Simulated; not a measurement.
# Mg4Bi4Zn2, a composed functional: a self-consistent calculation at fixed positions

Program: an electronic-structure code (development build), plane waves with its own PAW datasets. The cell is a known structure type with other elements put in, then strained and with its atoms displaced. It was generated, and needn't be a real material.

## Input

Lengths are in Å, energies in eV and positions fractional. Keys for the starting density, mixing and convergence are left out.

```yaml
crystal:
  lattice:
    - [0.103144, 0.034479, 6.331921]
    - [6.206655, -3.256246, 3.252471]
    - [6.052423, 3.155721, -3.044043]
  atoms:
    - { symbol: Mg, position: [0.277513, 0.079926, 0.673113] }
    - { symbol: Mg, position: [0.662239, 0.886464, 0.329312] }
    - { symbol: Mg, position: [0.181645, 0.681949, 0.06497] }
    - { symbol: Mg, position: [0.752794, 0.336273, 0.896017] }
    - { symbol: Bi, position: [0.278156, 0.882579, 0.421617] }
    - { symbol: Bi, position: [0.710002, 0.127397, 0.590331] }
    - { symbol: Bi, position: [0.167132, 0.442061, 0.80653] }
    - { symbol: Bi, position: [0.82853, 0.611103, 0.157654] }
    - { symbol: Zn, position: [0.249846, 0.479614, 0.486325] }
    - { symbol: Zn, position: [0.745451, 0.506597, 0.50969] }
kpoints:
  mp_grid: { grid: [4, 3, 3], shift: [0.0, 0.0, 0.0] }
magnetization:
  spin_polarized: false
scf:
  occupations: { method: fermi_dirac }
  lower_state_search: "off"
hamiltonian:
  pseudopotentials: { kind: paw }
  xc: { exchange: { pbe: 0.18, b88: 0.82 }, correlation: lyp }
basis:
  ecutwfc: 420
```

## Result

- Free energy: -64026.1702 eV per cell, -6402.6170 eV per atom (its zero depends on the PAW datasets)
- Energy extrapolated to zero smearing: -64026.1275 eV per cell
- Valence electrons: 124
- k-points at the start of the run: 19
- Spin: not polarised

Electrons near each atom are the smooth valence density's integral over a sphere (radii in Å: Mg 1.40, Bi 1.40, Zn 1.40). The spheres may overlap, only waves up to 11 Å⁻¹ are summed, and the values aren't ionic charges.

| Atom | Electrons |
|---|---|
| Mg 1 | 8.86 |
| Mg 2 | 8.98 |
| Mg 3 | 8.85 |
| Mg 4 | 8.77 |
| Bi 5 | 13.04 |
| Bi 6 | 13.04 |
| Bi 7 | 13.14 |
| Bi 8 | 13.18 |
| Zn 9 | 11.80 |
| Zn 10 | 11.59 |

Long-wave Fourier components of the smooth valence density, as its integral over the cell times exp(-iG·r), in electrons:

| h k l | d, Å | Re | Im |
|---|---|---|---|
| 0 1 1 | 6.126 | 19.1 | 1.79 |
| 0 1 0 | 5.743 | -18.3 | 4.07 |
| 1 1 0 | 5.701 | -10.2 | 1.00 |
| 0 0 1 | 5.666 | -24.8 | 3.66 |
| 1 0 -1 | 5.548 | 5.37 | 1.35 |
| 1 0 0 | 4.542 | 3.65 | -0.35 |
| 1 1 -1 | 4.490 | 4.41 | -0.77 |
| 1 2 0 | 3.684 | 11.6 | -13.7 |
| 1 1 1 | 3.670 | -3.03 | 9.38 |
| 1 -1 -1 | 3.627 | 3.67 | -0.10 |
| 1 0 -2 | 3.563 | -9.99 | 4.40 |
| 1 2 1 | 3.485 | -16.2 | -0.35 |
| 0 2 1 | 3.476 | -22.7 | 1.55 |
| 0 1 2 | 3.425 | -11.4 | 0.58 |

This state isn't known to be the ground state.
